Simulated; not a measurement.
# N8Cu8, a composed functional: a self-consistent calculation at fixed positions

Program: an electronic-structure code (development build), plane waves with its own PAW datasets. The cell is a known structure type with other elements put in, then strained and with its atoms displaced. It was generated, and needn't be a real material.

## Input

Lengths are in Å, energies in eV and positions fractional. Keys for the starting density, mixing and convergence are left out.

```yaml
crystal:
  lattice:
    - [10.768011, -0.095498, -0.17136]
    - [-0.028397, 3.181714, -0.016727]
    - [-0.081334, -0.0267, 5.10011]
  atoms:
    - { symbol: "N", position: [0.46805, 0.237529, 0.77939] }
    - { symbol: "N", position: [0.022041, 0.763208, 0.280154] }
    - { symbol: "N", position: [0.96603, 0.279446, 0.75825] }
    - { symbol: "N", position: [0.528507, 0.825733, 0.229287] }
    - { symbol: "N", position: [0.302171, 0.272797, 0.204319] }
    - { symbol: "N", position: [0.218002, 0.757903, 0.736159] }
    - { symbol: "N", position: [0.78651, 0.228727, 0.229824] }
    - { symbol: "N", position: [0.703521, 0.751646, 0.767931] }
    - { symbol: Cu, position: [0.136469, 0.24124, 0.490234] }
    - { symbol: Cu, position: [0.362305, 0.797362, 0.017481] }
    - { symbol: Cu, position: [0.63621, 0.217083, 0.995039] }
    - { symbol: Cu, position: [0.87797, 0.719461, 0.497628] }
    - { symbol: Cu, position: [0.442038, 0.244925, 0.349908] }
    - { symbol: Cu, position: [0.05114, 0.687937, 0.875832] }
    - { symbol: Cu, position: [0.946023, 0.233948, 0.121198] }
    - { symbol: Cu, position: [0.548101, 0.738186, 0.588842] }
kpoints:
  mp_grid: { grid: [2, 6, 4], shift: [0.0, 0.5, 0.5] }
magnetization:
  spin_polarized: false
scf:
  occupations: { method: fermi_dirac }
  lower_state_search: "off"
hamiltonian:
  pseudopotentials: { kind: paw }
  xc: { exchange: r2scan, correlation: pbe }
basis:
  ecutwfc: 500
```

## Result

- Free energy: -56101.9861 eV per cell, -3506.3741 eV per atom (its zero depends on the PAW datasets)
- Energy extrapolated to zero smearing: -56101.7881 eV per cell
- Valence electrons: 192
- k-points at the start of the run: 24
- Spin: not polarised

Electrons near each atom are the smooth valence density's integral over a sphere (radii in Å: N 1.02, Cu 1.40). The spheres may overlap, only waves up to 11 Å⁻¹ are summed, and the values aren't ionic charges.

| Atom | Electrons |
|---|---|
| N 1 | 4.68 |
| N 2 | 4.85 |
| N 3 | 4.98 |
| N 4 | 4.96 |
| N 5 | 4.90 |
| N 6 | 4.57 |
| N 7 | 4.62 |
| N 8 | 4.58 |
| Cu 9 | 18.39 |
| Cu 10 | 19.09 |
| Cu 11 | 18.84 |
| Cu 12 | 18.65 |
| Cu 13 | 20.19 |
| Cu 14 | 19.73 |
| Cu 15 | 19.87 |
| Cu 16 | 19.50 |

Long-wave Fourier components of the smooth valence density, as its integral over the cell times exp(-iG·r), in electrons:

| h k l | d, Å | Re | Im |
|---|---|---|---|
| 1 0 0 | 10.763 | 0.49 | -1.76 |
| 2 0 0 | 5.381 | 48.3 | 3.56 |
| 0 0 1 | 5.098 | 2.54 | -6.92 |
| 1 0 -1 | 4.665 | 0.20 | -3.64 |
| 1 0 1 | 4.551 | -3.40 | 5.32 |
| 2 0 -1 | 3.761 | -34.1 | 5.27 |
| 2 0 1 | 3.643 | 26.1 | 0.24 |
| 3 0 0 | 3.587 | 4.79 | 2.90 |
| 0 1 0 | 3.181 | 2.31 | -1.90 |
| 1 -1 0 | 3.066 | -11.5 | -1.35 |
| 1 1 0 | 3.036 | -11.3 | -0.55 |
| 3 0 -1 | 2.979 | 70.4 | -5.33 |
| 3 0 1 | 2.891 | 65.3 | -3.22 |
| 2 -1 0 | 2.760 | 6.13 | -0.83 |

This state isn't known to be the ground state.
